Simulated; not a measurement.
# Mg8F16, r2SCAN: a self-consistent calculation at fixed positions

Program: an electronic-structure code (development build), plane waves with its own PAW datasets. The cell is a slab in vacuum. It was generated, and needn't be a real material.

## Input

Lengths are in Å, energies in eV and positions fractional. Keys for the starting density, mixing and convergence are left out.

```yaml
crystal:
  lattice:
    - [4.541064, 0.0, 0.0]
    - [-0.021828, 4.540831, 0.0]
    - [0.0, 0.0, 27.43893678]
  atoms:
    - { symbol: Mg, position: [0.013061, 0.989421, 0.31187025] }
    - { symbol: Mg, position: [0.014687, 0.017504, 0.41380689] }
    - { symbol: Mg, position: [0.020809, 0.981384, 0.52419033] }
    - { symbol: Mg, position: [0.055427, 0.015408, 0.63466274] }
    - { symbol: Mg, position: [0.527503, 0.500973, 0.35979233] }
    - { symbol: Mg, position: [0.531135, 0.481409, 0.4745213] }
    - { symbol: Mg, position: [0.538701, 0.519973, 0.57944473] }
    - { symbol: Mg, position: [0.551828, 0.507234, 0.69022123] }
    - { symbol: F, position: [0.330399, 0.30966, 0.31026322] }
    - { symbol: F, position: [0.335126, 0.279942, 0.41533223] }
    - { symbol: F, position: [0.331666, 0.295993, 0.5270275] }
    - { symbol: F, position: [0.302408, 0.302188, 0.63480104] }
    - { symbol: F, position: [0.20399, 0.785593, 0.36329108] }
    - { symbol: F, position: [0.19072, 0.832792, 0.47976456] }
    - { symbol: F, position: [0.209462, 0.765934, 0.57864405] }
    - { symbol: F, position: [0.209266, 0.796019, 0.68525538] }
    - { symbol: F, position: [0.700065, 0.721686, 0.30977877] }
    - { symbol: F, position: [0.712763, 0.681526, 0.41680824] }
    - { symbol: F, position: [0.726612, 0.68447, 0.52615079] }
    - { symbol: F, position: [0.726742, 0.708042, 0.63545695] }
    - { symbol: F, position: [0.803947, 0.240586, 0.35953515] }
    - { symbol: F, position: [0.843622, 0.23253, 0.47278163] }
    - { symbol: F, position: [0.79699, 0.192077, 0.58044761] }
    - { symbol: F, position: [0.819184, 0.230579, 0.68725143] }
kpoints:
  mp_grid: { grid: [4, 4, 1], shift: [0.0, 0.0, 0.0] }
magnetization:
  spin_polarized: false
scf:
  occupations: { method: fermi_dirac }
  lower_state_search: "off"
hamiltonian:
  pseudopotentials: { kind: paw }
  xc: r2scan
efield:
  axis: 3
  dipole_correction: true
basis:
  ecutwfc: 500
```

## Result

- Free energy: -28406.1674 eV per cell, -1183.5903 eV per atom (its zero depends on the PAW datasets)
- Energy extrapolated to zero smearing: -28406.1674 eV per cell
- Valence electrons: 192
- k-points at the start of the run: 10
- Spin: not polarised

Electrons near each atom are the smooth valence density's integral over a sphere (radii in Å: Mg 1.40, F 0.96). The spheres may overlap, only waves up to 11 Å⁻¹ are summed, and the values aren't ionic charges.

| Atom | Electrons |
|---|---|
| Mg 1 | 9.67 |
| Mg 2 | 9.82 |
| Mg 3 | 11.23 |
| Mg 4 | 10.55 |
| Mg 5 | 10.98 |
| Mg 6 | 10.21 |
| Mg 7 | 10.40 |
| Mg 8 | 9.80 |
| F 9 | 6.78 |
| F 10 | 6.82 |
| F 11 | 6.83 |
| F 12 | 6.85 |
| F 13 | 6.83 |
| F 14 | 6.89 |
| F 15 | 6.83 |
| F 16 | 6.78 |
| F 17 | 6.81 |
| F 18 | 6.81 |
| F 19 | 6.87 |
| F 20 | 6.82 |
| F 21 | 6.86 |
| F 22 | 6.84 |
| F 23 | 6.81 |
| F 24 | 6.80 |

Long-wave Fourier components of the smooth valence density, as its integral over the cell times exp(-iG·r), in electrons:

| h k l | d, Å | Re | Im |
|---|---|---|---|
| 0 0 1 | 27.439 | -138 | -1.00 |
| 0 0 2 | 13.720 | 28.2 | -0.09 |
| 0 0 3 | 9.146 | 39.6 | 2.67 |
| 0 0 4 | 6.860 | -26.9 | -4.34 |
| 0 0 5 | 5.488 | -17.7 | 3.92 |
| 0 0 6 | 4.573 | 30.1 | -2.51 |
| 1 0 0 | 4.541 | 1.03 | 3.29 |
| 0 1 0 | 4.541 | -4.33 | -0.85 |
| 1 0 1 | 4.480 | -1.20 | -3.74 |
| 1 0 -1 | 4.480 | -1.63 | -0.02 |
| 0 1 1 | 4.480 | 1.79 | -3.37 |
| 0 1 -1 | 4.480 | 3.63 | 5.19 |
| 1 0 2 | 4.311 | 0.43 | 0.13 |
| 1 0 -2 | 4.311 | 3.12 | -1.03 |

This state isn't known to be the ground state.
